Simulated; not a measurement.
# Nb2Cu4Se8K2, LDA: a self-consistent calculation at fixed positions

Program: an electronic-structure code (development build), plane waves with its own PAW datasets. The cell is a slab in vacuum. It was generated, and needn't be a real material.

## Input

Lengths are in Å, energies in eV and positions fractional. Keys for the starting density, mixing and convergence are left out.

```yaml
crystal:
  lattice:
    - [10.090309, 0.0, 0.0]
    - [-0.016155, 7.801666, 0.0]
    - [0.0, 0.0, 22.23312395]
  atoms:
    - { symbol: Nb, position: [0.355493, 0.746911, 0.57365204] }
    - { symbol: Nb, position: [0.778885, 0.242576, 0.38231245] }
    - { symbol: Cu, position: [0.14947, 0.996951, 0.59570098] }
    - { symbol: Cu, position: [0.147986, 0.504263, 0.59825392] }
    - { symbol: Se, position: [0.03761, 0.755753, 0.41554774] }
    - { symbol: Se, position: [0.017743, 0.248697, 0.41417971] }
    - { symbol: K, position: [0.692301, 0.748602, 0.46339939] }
    - { symbol: K, position: [0.531095, 0.246472, 0.61768755] }
    - { symbol: Se, position: [0.58538, 0.752653, 0.61316087] }
    - { symbol: Se, position: [0.635765, 0.249735, 0.46904066] }
    - { symbol: Cu, position: [0.268133, 0.755564, 0.45220043] }
    - { symbol: Cu, position: [0.873259, 0.254248, 0.50546248] }
    - { symbol: Se, position: [0.314974, 0.004136, 0.51286918] }
    - { symbol: Se, position: [0.910528, 0.998771, 0.56912204] }
    - { symbol: Se, position: [0.313175, 0.490688, 0.51339595] }
    - { symbol: Se, position: [0.911041, 0.510475, 0.56944248] }
kpoints:
  mp_grid: { grid: [2, 3, 1], shift: [0.5, 0.5, 0.0] }
magnetization:
  spin_polarized: false
scf:
  occupations: { method: fermi_dirac, width: 0.0303 }
  lower_state_search: "off"
hamiltonian:
  pseudopotentials: { kind: paw }
  xc: lda
efield:
  axis: 3
  dipole_correction: true
  amplitude: 0.198
basis:
  ecutwfc: 420
```

## Result

- Free energy: -81159.5773 eV per cell, -5072.4736 eV per atom (its zero depends on the PAW datasets)
- Energy extrapolated to zero smearing: -81159.5409 eV per cell
- Valence electrons: 248
- k-points at the start of the run: 3
- Spin: not polarised

Electrons near each atom are the smooth valence density's integral over a sphere (radii in Å: Nb 1.40, Cu 1.40, Se 1.40, K 1.40). The spheres may overlap, only waves up to 11 Å⁻¹ are summed, and the values aren't ionic charges.

| Atom | Electrons |
|---|---|
| Nb 1 | 11.29 |
| Nb 2 | 11.16 |
| Cu 3 | 18.22 |
| Cu 4 | 18.20 |
| Se 5 | 14.68 |
| Se 6 | 14.85 |
| K 7 | 7.77 |
| K 8 | 7.77 |
| Se 9 | 14.91 |
| Se 10 | 15.00 |
| Cu 11 | 18.40 |
| Cu 12 | 18.46 |
| Se 13 | 15.05 |
| Se 14 | 14.77 |
| Se 15 | 15.03 |
| Se 16 | 14.78 |

Long-wave Fourier components of the smooth valence density, as its integral over the cell times exp(-iG·r), in electrons:

| h k l | d, Å | Re | Im |
|---|---|---|---|
| 0 0 1 | 22.233 | -219 | 24.7 |
| 0 0 2 | 11.117 | 146 | -38.8 |
| 1 0 0 | 10.090 | 37.8 | -20.9 |
| 1 0 1 | 9.188 | -19.5 | 12.2 |
| 1 0 -1 | 9.188 | -46.2 | 28.2 |
| 0 1 0 | 7.802 | 1.55 | 1.19 |
| 1 0 2 | 7.471 | -1.77 | -7.87 |
| 1 0 -2 | 7.471 | 39.5 | -26.6 |
| 0 0 3 | 7.411 | -56.9 | 36.6 |
| 0 1 1 | 7.362 | -14.7 | -1.20 |
| 0 1 -1 | 7.362 | 11.9 | 0.77 |
| 0 1 2 | 6.386 | 20.0 | -1.49 |
| 0 1 -2 | 6.386 | -18.1 | -4.46 |
| 1 -1 0 | 6.178 | -48.1 | 19.3 |

This state isn't known to be the ground state.
